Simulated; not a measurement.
# Au4In2Nd2, r2SCAN +U: a self-consistent calculation at fixed positions

Program: an electronic-structure code (development build), plane waves with its own PAW datasets. The cell matches entry 1510425 of the Crystallography Open Database, at 0.970 times its volume per atom.

## Input

Lengths are in Å, energies in eV and positions fractional. Keys for the starting density, mixing and convergence are left out.

```yaml
crystal:
  lattice:
    - [3.47975421, 6.95950843, 3.47975421]
    - [3.47975421, 0.0, 3.47975421]
    - [-3.47975421, 0.0, 3.47975421]
  atoms:
    - { symbol: Au, position: [0.25, 0.25, 0.0] }
    - { symbol: Au, position: [0.75, 0.25, 0.5] }
    - { symbol: Au, position: [0.25, 0.75, 0.5] }
    - { symbol: Au, position: [0.75, 0.75, 0.0] }
    - { symbol: In, position: [0.0, 0.0, 0.0] }
    - { symbol: In, position: [0.5, 0.0, 0.5] }
    - { symbol: Nd, position: [0.0, 0.5, 0.5], spin: 3.0 }
    - { symbol: Nd, position: [0.5, 0.5, 0.0], spin: -3.0 }
kpoints:
  mp_grid: { grid: [3, 5, 4], shift: [0.5, 0.5, 0.5] }
magnetization:
  spin_polarized: true
scf:
  occupations: { method: fermi_dirac }
hamiltonian:
  pseudopotentials: { kind: paw }
  xc: r2scan
  hubbard: { projectors: atomic, sites: [{ species: Nd, l: f, u_eff: 2.91 }] }
basis:
  ecutwfc: 500
```

## Result

- Free energy: -78573.4110 eV per cell, -9821.6764 eV per atom (its zero depends on the PAW datasets)
- Energy extrapolated to zero smearing: -78573.3643 eV per cell
- Valence electrons: 130
- k-points at the start of the run: 16
- Spin: collinear
- Total spin moment of the cell: about 0.0 μB

Electrons near each atom are the smooth valence density's integral over a sphere (radii in Å: Au 1.40, In 1.40, Nd 1.40). The spheres may overlap, only waves up to 11 Å⁻¹ are summed, and the values aren't ionic charges. The spin moments are the program's own, from other spheres that don't overlap.

| Atom | Electrons | Spin moment, μB |
|---|---|---|
| Au 1 | 17.96 | 0.00 |
| Au 2 | 17.96 | 0.00 |
| Au 3 | 17.96 | 0.00 |
| Au 4 | 17.96 | 0.00 |
| In 5 | 11.47 | -0.01 |
| In 6 | 11.47 | 0.01 |
| Nd 7 | 11.53 | 3.04 |
| Nd 8 | 11.53 | -3.04 |

Long-wave Fourier components of the smooth valence density, as its integral over the cell times exp(-iG·r), in electrons:

| h k l | d, Å | Re | Im |
|---|---|---|---|
| 2 1 0 | 4.018 | 1.16 | 0.00 |
| 1 0 -1 | 4.018 | 1.16 | 0.00 |
| 0 1 0 | 4.018 | 1.16 | 0.00 |
| 1 0 1 | 4.018 | 1.16 | 0.00 |
| 2 0 0 | 3.480 | -20.5 | 0.00 |
| 1 1 1 | 3.480 | -20.5 | 0.00 |
| 1 1 -1 | 3.480 | -20.5 | 0.00 |
| 1 -1 1 | 2.461 | 60.0 | 0.00 |
| 1 -1 -1 | 2.461 | 60.0 | 0.00 |
| 3 1 1 | 2.461 | 60.0 | 0.00 |
| 3 1 -1 | 2.461 | 60.0 | 0.00 |
| 0 0 2 | 2.461 | 60.1 | 0.00 |
| 2 2 0 | 2.461 | 60.1 | 0.00 |
| 3 0 -1 | 2.098 | 3.12 | 0.00 |

This state isn't known to be the ground state. An open f shell has many self-consistent states, and a run often ends in a higher one.
